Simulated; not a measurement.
# O2Bi2I2, PBE: a self-consistent calculation at fixed positions

Program: an electronic-structure code (development build), plane waves with its own PAW datasets. The cell is a crystal's, with a point defect. It was generated, and needn't be a real material.

## Input

Lengths are in Å, energies in eV and positions fractional. Keys for the starting density, mixing and convergence are left out.

```yaml
crystal:
  lattice:
    - [4.025493, -0.004962, -0.001584]
    - [-0.004962, 4.099019, -0.006451]
    - [-0.003631, -0.014786, 9.314471]
  atoms:
    - { symbol: O, position: [0.241259, 0.21034, 0.1611] }
    - { symbol: Bi, position: [0.70587, 0.750384, 0.842974] }
    - { symbol: O, position: [0.192474, 0.707537, 0.005522] }
    - { symbol: Bi, position: [0.695124, 0.268498, 0.000522] }
    - { symbol: I, position: [0.291604, 0.220856, 0.678458] }
    - { symbol: I, position: [0.778319, 0.786613, 0.312668] }
kpoints:
  mp_grid: { grid: [5, 5, 2], shift: [0.0, 0.0, 0.5] }
magnetization:
  spin_polarized: false
scf:
  occupations: { method: fermi_dirac, width: 0.0115 }
  lower_state_search: "off"
hamiltonian:
  pseudopotentials: { kind: paw }
  xc: pbe
total_charge: -1
basis:
  ecutwfc: 420
```

## Result

- Free energy: -40936.2616 eV per cell, -6822.7103 eV per atom (its zero depends on the PAW datasets)
- Energy extrapolated to zero smearing: -40936.2588 eV per cell
- Valence electrons: 77
- k-points at the start of the run: 25
- Spin: not polarised

Electrons near each atom are the smooth valence density's integral over a sphere (radii in Å: O 0.95, Bi 1.40, I 1.40). The spheres may overlap, only waves up to 11 Å⁻¹ are summed, and the values aren't ionic charges.

| Atom | Electrons |
|---|---|
| O 1 | 5.36 |
| Bi 2 | 13.20 |
| O 3 | 5.47 |
| Bi 4 | 13.05 |
| I 5 | 15.23 |
| I 6 | 15.05 |

Long-wave Fourier components of the smooth valence density, as its integral over the cell times exp(-iG·r), in electrons:

| h k l | d, Å | Re | Im |
|---|---|---|---|
| 0 0 1 | 9.314 | 17.3 | 5.79 |
| 0 0 2 | 4.657 | -8.12 | 4.05 |
| 0 1 0 | 4.099 | 3.89 | 0.03 |
| 1 0 0 | 4.026 | -5.09 | 9.51 |
| 0 1 -1 | 3.756 | -13.1 | 0.24 |
| 0 1 1 | 3.747 | 5.60 | -2.77 |
| 1 0 -1 | 3.696 | -11.2 | 14.3 |
| 1 0 1 | 3.694 | 6.78 | 0.03 |
| 0 0 3 | 3.105 | 19.9 | 2.11 |
| 0 1 -2 | 3.082 | 20.7 | -4.86 |
| 0 1 2 | 3.072 | -31.5 | -6.28 |
| 1 0 -2 | 3.047 | 26.4 | 0.34 |
| 1 0 2 | 3.044 | -26.3 | 2.35 |
| 1 -1 0 | 2.876 | 18.9 | -6.20 |

This state isn't known to be the ground state.
